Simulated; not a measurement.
# Mn10C4, r2SCAN: a self-consistent calculation at fixed positions

Program: an electronic-structure code (development build), plane waves with its own PAW datasets. The cell is strained, with displaced atoms. It was generated, and needn't be a real material.

## Input

Lengths are in Å, energies in eV and positions fractional. Keys for the starting density, mixing and convergence are left out.

```yaml
crystal:
  lattice:
    - [0.001216, 4.692065, -0.021687]
    - [6.002809, -2.344486, 0.001491]
    - [0.712298, 0.024064, -5.155596]
  atoms:
    - { symbol: Mn, position: [0.191694, 0.205973, 0.565297] }
    - { symbol: Mn, position: [0.987117, 0.786948, 0.926854] }
    - { symbol: Mn, position: [0.818785, 0.802812, 0.441612] }
    - { symbol: Mn, position: [0.002326, 0.200505, 0.067308] }
    - { symbol: Mn, position: [0.826045, 0.439199, 0.695381] }
    - { symbol: Mn, position: [0.385561, 0.545919, 0.806895] }
    - { symbol: Mn, position: [0.176313, 0.560631, 0.315961] }
    - { symbol: Mn, position: [0.645591, 0.464126, 0.199918] }
    - { symbol: Mn, position: [0.605382, 0.990362, 0.75015] }
    - { symbol: Mn, position: [0.42195, 0.99514, 0.262747] }
    - { symbol: C, position: [0.408242, 0.229974, 0.92507] }
    - { symbol: C, position: [0.185545, 0.771274, 0.583725] }
    - { symbol: C, position: [0.564134, 0.773163, 0.05927] }
    - { symbol: C, position: [0.810857, 0.231507, 0.443357] }
kpoints:
  mp_grid: { grid: [4, 3, 4], shift: [0.5, 0.5, 0.5] }
magnetization:
  spin_polarized: false
scf:
  occupations: { method: fermi_dirac }
  lower_state_search: "off"
hamiltonian:
  pseudopotentials: { kind: paw }
  xc: r2scan
basis:
  ecutwfc: 500
```

## Result

- Free energy: -40039.1680 eV per cell, -2859.9406 eV per atom (its zero depends on the PAW datasets)
- Energy extrapolated to zero smearing: -40038.8468 eV per cell
- Valence electrons: 166
- k-points at the start of the run: 24
- Spin: not polarised

Electrons near each atom are the smooth valence density's integral over a sphere (radii in Å: Mn 1.40, C 1.06). The spheres may overlap, only waves up to 11 Å⁻¹ are summed, and the values aren't ionic charges.

| Atom | Electrons |
|---|---|
| Mn 1 | 14.93 |
| Mn 2 | 14.93 |
| Mn 3 | 14.91 |
| Mn 4 | 14.83 |
| Mn 5 | 15.20 |
| Mn 6 | 15.14 |
| Mn 7 | 15.11 |
| Mn 8 | 14.98 |
| Mn 9 | 15.17 |
| Mn 10 | 14.96 |
| C 11 | 3.79 |
| C 12 | 3.92 |
| C 13 | 3.87 |
| C 14 | 3.92 |

Long-wave Fourier components of the smooth valence density, as the integral over the cell of the density times exp(-iG·r), in electrons:

| h k l | d, Å | Re | Im |
|---|---|---|---|
| 0 1 0 | 5.946 | -7.12 | 2.09 |
| 0 0 1 | 5.154 | -2.58 | 1.98 |
| 1 -1 0 | 4.366 | 2.05 | 2.01 |
| 1 0 0 | 4.363 | 5.08 | 3.45 |
| 0 1 1 | 4.192 | -0.24 | 0.20 |
| 0 1 -1 | 3.652 | -1.96 | 0.59 |
| 1 0 1 | 3.432 | -6.90 | 1.76 |
| 1 -1 -1 | 3.403 | 7.93 | -2.38 |
| 1 -1 1 | 3.264 | -3.98 | 3.38 |
| 1 0 -1 | 3.237 | 3.23 | 1.28 |
| 1 -2 0 | 3.029 | -13.6 | 4.38 |
| 1 1 0 | 3.027 | -11.6 | -0.48 |
| 0 2 0 | 2.973 | 10.2 | 0.48 |
| 1 1 1 | 2.747 | 11.3 | -1.38 |

This state isn't known to be the ground state. Spin polarisation was switched off, and a magnetic state may lie much lower.
